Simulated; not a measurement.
# Cu2N2, a composed functional: a self-consistent calculation at fixed positions

Program: an electronic-structure code (development build), plane waves with its own PAW datasets. The cell is a known structure type with other elements put in, at an estimated volume. It was generated, and needn't be a real material.

## Input

Lengths are in Å, energies in eV and positions fractional. Keys for the starting density, mixing and convergence are left out.

```yaml
crystal:
  lattice:
    - [1.47967942, 2.56287954, 0.0]
    - [-1.47967942, 2.56287954, 0.0]
    - [0.0, 0.0, 4.81382942]
  atoms:
    - { symbol: Cu, position: [0.66667, 0.66666, 0.0], spin: 1.0 }
    - { symbol: Cu, position: [0.33334, 0.33333, 0.5], spin: -1.0 }
    - { symbol: "N", position: [0.66667, 0.66666, 0.375] }
    - { symbol: "N", position: [0.33334, 0.33333, 0.875] }
kpoints:
  mp_grid: { grid: [7, 7, 4], shift: [0, 0, 0] }
magnetization:
  spin_polarized: true
scf:
  occupations: { method: fermi_dirac }
hamiltonian:
  pseudopotentials: { kind: paw }
  xc: { exchange: pbesol, correlation: pbesol, exx: { coeff: 0.247 } }
basis:
  ecutwfc: 420
```

## Result

- Free energy: -13950.1141 eV per cell, -3487.5285 eV per atom (its zero depends on the PAW datasets)
- Energy extrapolated to zero smearing: -13950.1072 eV per cell
- Valence electrons: 48
- k-points at the start of the run: 28
- Spin: collinear
- Total spin moment of the cell: about 2.4 μB

Electrons near each atom are the smooth valence density's integral over a sphere (radii in Å: Cu 1.40, N 1.02). The spheres may overlap, only waves up to 11 Å⁻¹ are summed, and the values aren't ionic charges. The spin moments are the program's own, from other spheres that don't overlap.

| Atom | Electrons | Spin moment, μB |
|---|---|---|
| Cu 1 | 20.23 | 0.50 |
| Cu 2 | 20.23 | 0.47 |
| N 3 | 5.10 | 0.51 |
| N 4 | 5.10 | 0.56 |

Long-wave Fourier components of the smooth valence density, as its integral over the cell times exp(-iG·r), in electrons:

| h k l | d, Å | Re | Im |
|---|---|---|---|
| 0 1 0 | 2.563 | -16.3 | 0.00 |
| 1 0 0 | 2.563 | -16.3 | 0.00 |
| 1 1 0 | 2.563 | -16.3 | 0.00 |
| 0 0 2 | 2.407 | 25.8 | 5.43 |
| 0 1 1 | 2.262 | 3.05 | 18.4 |
| 0 1 -1 | 2.262 | -3.05 | 18.4 |
| 1 0 1 | 2.262 | 3.05 | 18.4 |
| 1 0 -1 | 2.262 | -3.05 | 18.4 |
| 1 1 1 | 2.262 | -3.05 | -18.4 |
| 1 1 -1 | 2.262 | 3.05 | -18.4 |
| 0 1 2 | 1.754 | -10.1 | -1.55 |
| 0 1 -2 | 1.754 | -10.1 | 1.55 |
| 1 0 2 | 1.754 | -10.1 | -1.55 |
| 1 0 -2 | 1.754 | -10.1 | 1.55 |

This state isn't known to be the ground state.
